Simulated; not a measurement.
# Ni2Ca2S2O2, a composed functional: a self-consistent calculation at fixed positions

Program: an electronic-structure code (development build), plane waves with its own PAW datasets. The cell is a known structure type with other elements put in, then strained and with its atoms displaced. It was generated, and needn't be a real material.

## Input

Lengths are in Å, energies in eV and positions fractional. Keys for the starting density, mixing and convergence are left out.

```yaml
crystal:
  lattice:
    - [1.845957, 3.266175, 0.06957]
    - [-1.908386, 3.302219, -0.001756]
    - [0.215754, 0.118431, 11.307477]
  atoms:
    - { symbol: Ni, position: [0.994826, 0.994158, 0.439038] }
    - { symbol: Ni, position: [0.924171, 0.053624, 0.92468] }
    - { symbol: Ca, position: [0.298168, 0.335398, 0.699743] }
    - { symbol: Ca, position: [0.643921, 0.703599, 0.204067] }
    - { symbol: S, position: [0.660001, 0.664225, 0.53726] }
    - { symbol: S, position: [0.323953, 0.339268, 0.036708] }
    - { symbol: O, position: [0.972429, 0.993087, 0.266956] }
    - { symbol: O, position: [0.049236, 0.956747, 0.773834] }
kpoints:
  mp_grid: { grid: [4, 4, 1], shift: [0, 0, 0] }
magnetization:
  spin_polarized: false
scf:
  occupations: { method: gaussian, width: 0.2095 }
hamiltonian:
  pseudopotentials: { kind: paw }
  xc:
    exchange: hjs_pbesol
    correlation: pbesol
    exx: { coeff: 0.238, omega: 0.299 }
basis:
  ecutwfc: 420
```

## Result

The hybrid ran on the mesh above. Its free energy and density were then corrected to a 6×6×2 mesh, by adding the change that a PBEsol run showed between the two meshes.

- Free energy: -18137.2439 eV per cell, -2267.1555 eV per atom (its zero depends on the PAW datasets)
- Valence electrons: 80
- k-points at the start of the run: 10
- Spin: not polarised

Electrons near each atom are the smooth valence density's integral over a sphere (radii in Å: Ni 1.38, Ca 1.40, S 1.32, O 0.95). The spheres may overlap, only waves up to 11 Å⁻¹ are summed, and the values aren't ionic charges.

| Atom | Electrons |
|---|---|
| Ni 1 | 17.44 |
| Ni 2 | 17.85 |
| Ca 3 | 8.59 |
| Ca 4 | 8.60 |
| S 5 | 5.36 |
| S 6 | 5.32 |
| O 7 | 5.66 |
| O 8 | 5.74 |

Long-wave Fourier components of the smooth valence density, as its integral over the cell times exp(-iG·r), in electrons:

| h k l | d, Å | Re | Im |
|---|---|---|---|
| 0 0 1 | 11.299 | -0.63 | 1.32 |
| 0 0 2 | 5.650 | 5.76 | 13.9 |
| 0 0 3 | 3.767 | -4.07 | 1.87 |
| 0 1 0 | 3.285 | 28.8 | -1.98 |
| 1 1 0 | 3.283 | 27.0 | 3.23 |
| 1 0 0 | 3.230 | 27.2 | 5.06 |
| 0 1 -1 | 3.174 | -10.9 | -5.30 |
| 1 1 1 | 3.171 | -7.24 | 3.52 |
| 1 0 1 | 3.142 | 6.15 | 5.09 |
| 0 1 1 | 3.136 | 9.59 | -6.52 |
| 1 1 -1 | 3.135 | 6.52 | 2.05 |
| 1 0 -1 | 3.071 | -9.85 | 1.22 |
| 0 1 -2 | 2.869 | 6.85 | -29.2 |
| 1 1 2 | 2.865 | 9.83 | 28.2 |

This state isn't known to be the ground state.
